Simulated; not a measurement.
# F6Ag2CGa, a composed functional: a self-consistent calculation at fixed positions

Program: an electronic-structure code (development build), plane waves with its own PAW datasets. The cell is a crystal's, with a point defect. It was generated, and needn't be a real material.

## Input

Lengths are in Å, energies in eV and positions fractional. Keys for the starting density, mixing and convergence are left out.

```yaml
crystal:
  lattice:
    - [-3.010312, 2.704595, 3.852987]
    - [2.910105, -2.957914, 3.969599]
    - [2.945116, 2.892718, -4.045919]
  atoms:
    - { symbol: F, position: [0.754288, 0.242303, 0.968293] }
    - { symbol: F, position: [0.221253, 0.256567, 0.477527] }
    - { symbol: F, position: [0.296452, 0.763462, 0.058803] }
    - { symbol: F, position: [0.72072, 0.705789, 0.449192] }
    - { symbol: Ag, position: [0.489908, 0.977885, 0.500485] }
    - { symbol: Ag, position: [0.047793, 0.525582, 0.509239] }
    - { symbol: C, position: [0.279874, 0.268696, 0.024712] }
    - { symbol: Ga, position: [0.70766, 0.73593, 0.978579] }
    - { symbol: F, position: [0.785969, 0.311244, 0.532619] }
    - { symbol: F, position: [0.238971, 0.720635, 0.479848] }
kpoints:
  mp_grid: { grid: [2, 2, 3], shift: [0, 0, 0] }
magnetization:
  spin_polarized: false
scf:
  occupations: { method: cold, width: 0.0109 }
hamiltonian:
  pseudopotentials: { kind: paw }
  xc:
    exchange: pbe
    correlation: pbe
    exx: { coeff: 0.281, omega: 0.246 }
basis:
  ecutwfc: 420
```

## Result

The hybrid ran on the mesh above. Its free energy and density were then corrected to a 4×4×5 mesh, by adding the change that a PBE run showed between the two meshes.

- Free energy: -24050.7863 eV per cell, -2405.0786 eV per atom (its zero depends on the PAW datasets)
- Valence electrons: 97
- k-points at the start of the run: 8
- Spin: not polarised

Electrons near each atom are the smooth valence density's integral over a sphere (radii in Å: F 0.96, Ag 1.40, C 1.06, Ga 1.40). The spheres may overlap, only waves up to 11 Å⁻¹ are summed, and the values aren't ionic charges.

| Atom | Electrons |
|---|---|
| F 1 | 6.80 |
| F 2 | 6.80 |
| F 3 | 6.85 |
| F 4 | 6.73 |
| Ag 5 | 18.99 |
| Ag 6 | 19.52 |
| C 7 | 2.79 |
| Ga 8 | 11.44 |
| F 9 | 6.73 |
| F 10 | 7.07 |

Long-wave Fourier components of the smooth valence density, as its integral over the cell times exp(-iG·r), in electrons:

| h k l | d, Å | Re | Im |
|---|---|---|---|
| 1 0 -1 | 4.745 | 0.05 | 12.4 |
| 0 1 -1 | 4.695 | 0.27 | 3.60 |
| 0 1 0 | 4.623 | -5.88 | 12.4 |
| 1 0 0 | 4.405 | -3.85 | 2.05 |
| 1 -1 0 | 4.091 | -28.9 | 7.05 |
| 0 0 1 | 3.994 | -28.8 | -1.43 |
| 1 1 -1 | 3.904 | 27.7 | -3.13 |
| 1 -1 -1 | 2.926 | 24.3 | 1.67 |
| 1 1 -2 | 2.889 | -24.0 | 1.38 |
| 0 2 -1 | 2.868 | -24.7 | -2.43 |
| 1 -1 1 | 2.793 | 24.5 | -2.05 |
| 2 0 -1 | 2.782 | -21.1 | 4.23 |
| 1 1 0 | 2.703 | -22.0 | -6.09 |
| 1 -2 0 | 2.488 | 1.83 | -3.57 |

This state isn't known to be the ground state.
